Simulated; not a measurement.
# FeLaS2, PBE with spin-orbit coupling: a self-consistent calculation at fixed positions

Program: an electronic-structure code (development build), plane waves with its own PAW datasets. The cell is a known structure type with other elements put in, then strained and with its atoms displaced. It was generated, and needn't be a real material.

## Input

Lengths are in Å, energies in eV and positions fractional. Keys for the starting density, mixing and convergence are left out.

```yaml
crystal:
  lattice:
    - [1.884668, 3.247878, 0.004561]
    - [-1.863213, 3.235491, 0.004211]
    - [-0.006542, -2.152294, 6.477312]
  atoms:
    - { symbol: Fe, position: [0.999772, 0.020971, 0.01754], spin: 4, spin_axis: [-0.00096, -0.31533, 0.94898] }
    - { symbol: La, position: [0.532383, 0.480887, 0.49156] }
    - { symbol: S, position: [0.248425, 0.228835, 0.744103] }
    - { symbol: S, position: [0.726501, 0.785123, 0.207651] }
kpoints:
  mp_grid: { grid: [6, 6, 3], shift: [0.5, 0.5, 0.0] }
magnetization:
  noncollinear: true
  spin_orbit: true
scf:
  occupations: { method: fermi_dirac }
hamiltonian:
  pseudopotentials: { kind: paw_fr }
  xc: pbe
basis:
  ecutwfc: 420
```

## Result

- Free energy: -12543.9920 eV per cell, -3135.9980 eV per atom (its zero depends on the PAW datasets)
- Energy extrapolated to zero smearing: -12543.9366 eV per cell
- Valence electrons: 39
- k-points at the start of the run: 108
- Spin: spinor wavefunctions
- Total spin moment of the cell: about (0.1, 0.6, 3.1) μB

Electrons near each atom are the smooth valence density's integral over a sphere (radii in Å: Fe 1.40, La 1.40, S 1.32). The spheres may overlap, only waves up to 11 Å⁻¹ are summed, and the values aren't ionic charges. The spin moments are the program's own, under a smooth weight round each atom that overlaps its neighbours', so an atom can show some of a neighbour's spin and they needn't add up to the total.

| Atom | Electrons | Spin moment (x, y, z), μB |
|---|---|---|
| Fe 1 | 15.14 | 0.07, 0.57, 2.84 |
| La 2 | 8.42 | 0.00, -0.01, -0.03 |
| S 3 | 5.49 | 0.00, 0.01, 0.06 |
| S 4 | 5.52 | 0.00, 0.02, 0.10 |

Long-wave Fourier components of the smooth valence density, as its integral over the cell times exp(-iG·r), in electrons:

| h k l | d, Å | Re | Im |
|---|---|---|---|
| 0 0 1 | 6.480 | 7.17 | -1.90 |
| 0 0 2 | 3.240 | 10.5 | -3.93 |
| 1 0 0 | 3.210 | 6.98 | 0.89 |
| 1 1 -1 | 3.196 | 6.02 | 0.57 |
| 0 1 0 | 3.192 | 8.29 | -2.17 |
| 1 0 -1 | 3.084 | 9.99 | 0.63 |
| 1 1 0 | 3.078 | 10.1 | -2.08 |
| 0 1 -1 | 3.069 | 10.5 | 1.11 |
| 1 0 1 | 2.706 | 18.1 | -0.68 |
| 0 1 1 | 2.695 | 17.9 | -1.55 |
| 1 1 -2 | 2.693 | 17.8 | -0.72 |
| 1 0 -2 | 2.494 | 6.77 | 3.25 |
| 1 1 1 | 2.493 | 7.15 | -2.36 |
| 0 1 -2 | 2.486 | 6.06 | 1.36 |

This state isn't known to be the ground state.
